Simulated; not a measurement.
# BaF6Cr, LDA with spin-orbit coupling: a self-consistent calculation at fixed positions

Program: an electronic-structure code (development build), plane waves with its own PAW datasets. The cell is strained, with displaced atoms. It was generated, and needn't be a real material.

## Input

Lengths are in Å, energies in eV and positions fractional. Keys for the starting density, mixing and convergence are left out.

```yaml
crystal:
  lattice:
    - [3.75975, 2.201259, 2.376826]
    - [-3.781345, 2.241904, 2.373942]
    - [0.024403, -4.439969, 2.372544]
  atoms:
    - { symbol: Ba, position: [0.517922, 0.476523, 0.494728] }
    - { symbol: F, position: [0.259289, 0.896799, 0.278224] }
    - { symbol: F, position: [0.268842, 0.248758, 0.89616] }
    - { symbol: F, position: [0.869777, 0.256639, 0.267553] }
    - { symbol: F, position: [0.723432, 0.080389, 0.740171] }
    - { symbol: F, position: [0.10432, 0.755654, 0.743845] }
    - { symbol: F, position: [0.745953, 0.753871, 0.097312] }
    - { symbol: Cr, position: [0.009783, 0.009972, 0.014767], spin: 3, spin_axis: [0.00485, -0.88197, 0.47129] }
kpoints:
  mp_grid: { grid: [4, 4, 4], shift: [0.5, 0.0, 0.5] }
magnetization:
  noncollinear: true
  spin_orbit: true
scf:
  occupations: { method: cold, width: 0.0535 }
hamiltonian:
  pseudopotentials: { kind: paw_fr }
  xc: lda
basis:
  ecutwfc: 420
```

## Result

- Free energy: -13876.6571 eV per cell, -1734.5821 eV per atom (its zero depends on the PAW datasets)
- Energy extrapolated to zero smearing: -13876.6586 eV per cell
- Valence electrons: 66
- k-points at the start of the run: 64
- Spin: spinor wavefunctions
- Total spin moment of the cell: about (-0.1, -1.2, -1.6) μB

Electrons near each atom are the smooth valence density's integral over a sphere (radii in Å: Ba 1.40, F 0.96, Cr 1.40). The spheres may overlap, only waves up to 11 Å⁻¹ are summed, and the values aren't ionic charges. The spin moments are the program's own, under a smooth weight round each atom that overlaps its neighbours', so an atom can show some of a neighbour's spin and they needn't add up to the total.

| Atom | Electrons | Spin moment (x, y, z), μB |
|---|---|---|
| Ba 1 | 7.27 | 0.00, 0.00, 0.00 |
| F 2 | 6.65 | -0.01, -0.07, -0.10 |
| F 3 | 6.65 | -0.01, -0.08, -0.10 |
| F 4 | 6.67 | -0.01, -0.07, -0.09 |
| F 5 | 6.65 | -0.01, -0.06, -0.07 |
| F 6 | 6.65 | -0.01, -0.08, -0.10 |
| F 7 | 6.66 | -0.01, -0.08, -0.10 |
| Cr 8 | 14.60 | -0.08, -1.08, -1.40 |

Long-wave Fourier components of the smooth valence density, as its integral over the cell times exp(-iG·r), in electrons:

| h k l | d, Å | Re | Im |
|---|---|---|---|
| 0 0 1 | 4.863 | 13.0 | -0.90 |
| 0 1 0 | 4.838 | 16.2 | -0.84 |
| 1 0 0 | 4.817 | 12.4 | 0.76 |
| 0 1 -1 | 3.845 | 12.6 | 0.04 |
| 1 0 -1 | 3.809 | 10.6 | 0.46 |
| 1 -1 0 | 3.770 | 11.1 | -2.52 |
| 1 1 0 | 3.142 | 14.3 | 0.55 |
| 1 0 1 | 3.134 | 14.8 | -1.54 |
| 0 1 1 | 3.126 | 13.4 | 0.23 |
| 1 1 -1 | 3.018 | 13.7 | 2.60 |
| 1 -1 1 | 2.992 | 16.0 | 1.05 |
| 1 -1 -1 | 2.968 | 15.7 | 0.55 |
| 0 0 2 | 2.432 | -5.81 | 0.55 |
| 0 2 0 | 2.419 | -5.31 | 1.07 |

This state isn't known to be the ground state.
